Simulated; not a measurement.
# FeAlF4, PBEsol: a self-consistent calculation at fixed positions

Program: an electronic-structure code (development build), plane waves with its own PAW datasets. The cell is a crystal's, with a point defect. It was generated, and needn't be a real material.

## Input

Lengths are in Å, energies in eV and positions fractional. Keys for the starting density, mixing and convergence are left out.

```yaml
crystal:
  lattice:
    - [0.032432, 0.056796, 3.654988]
    - [3.761407, -3.072433, 1.81184]
    - [3.874015, 3.246138, -1.744113]
  atoms:
    - { symbol: Fe, position: [0.003403, 0.00024, 0.997022] }
    - { symbol: Al, position: [0.983666, 0.503601, 0.510377] }
    - { symbol: F, position: [0.988236, 0.746889, 0.757843] }
    - { symbol: F, position: [0.025162, 0.254658, 0.258221] }
    - { symbol: F, position: [0.496117, 0.495629, 0.490377] }
    - { symbol: F, position: [0.283579, 0.237808, 0.78037] }
kpoints:
  mp_grid: { grid: [6, 4, 4], shift: [0.0, 0.0, 0.0] }
magnetization:
  spin_polarized: false
scf:
  occupations: { method: fermi_dirac }
  lower_state_search: "off"
hamiltonian:
  pseudopotentials: { kind: paw }
  xc: pbesol
total_charge: -1
basis:
  ecutwfc: 420
```

## Result

- Free energy: -8170.3196 eV per cell, -1361.7199 eV per atom (its zero depends on the PAW datasets)
- Energy extrapolated to zero smearing: -8170.1607 eV per cell
- Valence electrons: 48
- k-points at the start of the run: 52
- Spin: not polarised

Electrons near each atom are the smooth valence density's integral over a sphere (radii in Å: Fe 1.40, Al 1.40, F 0.96). The spheres may overlap, only waves up to 11 Å⁻¹ are summed, and the values aren't ionic charges.

| Atom | Electrons |
|---|---|
| Fe 1 | 15.62 |
| Al 2 | 4.01 |
| F 3 | 6.77 |
| F 4 | 6.74 |
| F 5 | 6.81 |
| F 6 | 6.78 |

Long-wave Fourier components of the smooth valence density, as its integral over the cell times exp(-iG·r), in electrons:

| h k l | d, Å | Re | Im |
|---|---|---|---|
| 0 0 1 | 5.001 | 7.34 | 6.11 |
| 0 1 0 | 4.784 | 6.28 | -6.40 |
| 0 1 1 | 3.814 | 13.7 | 0.66 |
| 1 1 0 | 3.317 | 9.84 | 0.81 |
| 1 0 -1 | 3.274 | 12.6 | -0.66 |
| 1 0 0 | 3.211 | 16.7 | -6.30 |
| 0 1 -1 | 3.184 | 23.5 | -1.22 |
| 1 1 -1 | 3.128 | 17.3 | 5.22 |
| 1 1 1 | 2.503 | -5.62 | -4.26 |
| 0 0 2 | 2.500 | 0.86 | 3.63 |
| 1 0 -2 | 2.428 | -4.92 | 4.03 |
| 1 -1 -1 | 2.413 | -4.58 | -4.90 |
| 1 2 0 | 2.409 | -3.70 | 4.61 |
| 0 1 2 | 2.399 | 6.97 | 4.13 |

This state isn't known to be the ground state.
